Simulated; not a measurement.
# KRe2Se2, PBE: a self-consistent calculation at fixed positions

Program: an electronic-structure code (development build), plane waves with its own PAW datasets. The cell is a known structure type with other elements put in, then strained and with its atoms displaced. It was generated, and needn't be a real material.

## Input

Lengths are in Å, energies in eV and positions fractional. Keys for the starting density, mixing and convergence are left out.

```yaml
crystal:
  lattice:
    - [-2.795895, 2.816267, 0.004376]
    - [2.756639, -0.028556, 6.660256]
    - [2.881621, 2.901571, -0.063689]
  atoms:
    - { symbol: K, position: [0.415108, 0.992269, 0.478238] }
    - { symbol: Re, position: [0.216042, 0.482717, 0.254565] }
    - { symbol: Re, position: [0.72727, 0.50188, 0.758901] }
    - { symbol: Se, position: [0.102075, 0.284346, 0.777048] }
    - { symbol: Se, position: [0.828275, 0.747357, 0.09796] }
kpoints:
  mp_grid: { grid: [5, 3, 5], shift: [0.5, 0.0, 0.0] }
magnetization:
  spin_polarized: false
scf:
  occupations: { method: fermi_dirac }
  lower_state_search: "off"
hamiltonian:
  pseudopotentials: { kind: paw }
  xc: pbe
basis:
  ecutwfc: 420
```

## Result

- Free energy: -34210.8703 eV per cell, -6842.1741 eV per atom (its zero depends on the PAW datasets)
- Energy extrapolated to zero smearing: -34210.8050 eV per cell
- Valence electrons: 71
- k-points at the start of the run: 38
- Spin: not polarised

Electrons near each atom are the smooth valence density's integral over a sphere (radii in Å: K 1.40, Re 1.40, Se 1.40). The spheres may overlap, only waves up to 11 Å⁻¹ are summed, and the values aren't ionic charges.

| Atom | Electrons |
|---|---|
| K 1 | 7.87 |
| Re 2 | 13.85 |
| Re 3 | 13.76 |
| Se 4 | 15.64 |
| Se 5 | 15.19 |

Long-wave Fourier components of the smooth valence density, as its integral over the cell times exp(-iG·r), in electrons:

| h k l | d, Å | Re | Im |
|---|---|---|---|
| 0 1 0 | 6.692 | -22.0 | -0.57 |
| 0 0 1 | 3.945 | 6.52 | 4.24 |
| 0 1 1 | 3.875 | 11.0 | 4.45 |
| 1 0 0 | 3.807 | 11.3 | 0.54 |
| 1 -1 0 | 3.802 | 11.1 | 2.47 |
| 0 2 0 | 3.346 | 1.38 | 6.80 |
| 0 1 -1 | 3.063 | -21.7 | 9.85 |
| 1 1 0 | 2.969 | -23.3 | -5.19 |
| 0 2 1 | 2.967 | -17.6 | -3.94 |
| 1 -2 0 | 2.962 | -21.7 | -9.25 |
| 1 0 1 | 2.857 | 5.41 | 12.9 |
| 1 -1 -1 | 2.837 | 9.88 | -2.59 |
| 1 -1 1 | 2.648 | 13.9 | 0.40 |
| 1 0 -1 | 2.635 | 12.1 | 5.83 |

This state isn't known to be the ground state.
